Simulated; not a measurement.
# Bi2O4Fe2Sr2, PBE: a self-consistent calculation at fixed positions

Program: an electronic-structure code (development build), plane waves with its own PAW datasets. The cell is a known structure type with other elements put in, at an estimated volume. It was generated, and needn't be a real material.

## Input

Lengths are in Å, energies in eV and positions fractional. Keys for the starting density, mixing and convergence are left out.

```yaml
crystal:
  lattice:
    - [5.443979, 0.0, 0.0]
    - [2.72199, -6.052505, 0.0]
    - [0.0, 0.0, -5.329202]
  atoms:
    - { symbol: Bi, position: [0.0796, 0.8408, 0.75] }
    - { symbol: Bi, position: [0.9204, 0.1592, 0.25] }
    - { symbol: O, position: [0.247, 0.0, 0.0] }
    - { symbol: O, position: [0.753, 0.0, 0.5] }
    - { symbol: O, position: [0.753, 0.0, 0.0] }
    - { symbol: O, position: [0.247, 0.0, 0.5] }
    - { symbol: Fe, position: [0.7456, 0.5088, 0.75] }
    - { symbol: Fe, position: [0.2544, 0.4912, 0.25] }
    - { symbol: Sr, position: [0.3943, 0.2114, 0.75] }
    - { symbol: Sr, position: [0.6057, 0.7886, 0.25] }
kpoints:
  mp_grid: { grid: [4, 3, 4], shift: [0.5, 0.0, 0.0] }
magnetization:
  spin_polarized: false
scf:
  occupations: { method: gaussian, width: 0.153 }
  lower_state_search: "off"
hamiltonian:
  pseudopotentials: { kind: paw }
  xc: pbe
basis:
  ecutwfc: 420
```

## Result

- Free energy: -43103.9588 eV per cell, -4310.3959 eV per atom (its zero depends on the PAW datasets)
- Energy extrapolated to zero smearing: -43103.7597 eV per cell
- Valence electrons: 106
- k-points at the start of the run: 18
- Spin: not polarised

Electrons near each atom are the smooth valence density's integral over a sphere (radii in Å: Bi 1.40, O 0.95, Fe 1.40, Sr 1.40). The spheres may overlap, only waves up to 11 Å⁻¹ are summed, and the values aren't ionic charges.

| Atom | Electrons |
|---|---|
| Bi 1 | 13.04 |
| Bi 2 | 13.04 |
| O 3 | 5.78 |
| O 4 | 5.78 |
| O 5 | 5.78 |
| O 6 | 5.78 |
| Fe 7 | 15.09 |
| Fe 8 | 15.09 |
| Sr 9 | 8.35 |
| Sr 10 | 8.35 |

Long-wave Fourier components of the smooth valence density, as its integral over the cell times exp(-iG·r), in electrons:

| h k l | d, Å | Re | Im |
|---|---|---|---|
| 0 1 0 | 6.053 | 10.6 | 0.00 |
| 1 0 0 | 4.965 | 8.19 | 0.00 |
| 1 1 0 | 4.965 | 8.19 | 0.00 |
| 0 1 1 | 4.000 | -6.29 | 0.00 |
| 0 1 -1 | 4.000 | 6.29 | 0.00 |
| 1 0 1 | 3.633 | -9.00 | 0.00 |
| 1 0 -1 | 3.633 | 9.00 | 0.00 |
| 1 1 1 | 3.633 | 9.00 | 0.00 |
| 1 1 -1 | 3.633 | -9.00 | 0.00 |
| 1 2 0 | 3.242 | 7.45 | 0.00 |
| 1 -1 0 | 3.242 | 7.45 | 0.00 |
| 0 2 0 | 3.026 | 26.0 | 0.00 |
| 1 2 1 | 2.769 | -43.9 | 0.00 |
| 1 2 -1 | 2.769 | 43.9 | 0.00 |

This state isn't known to be the ground state.
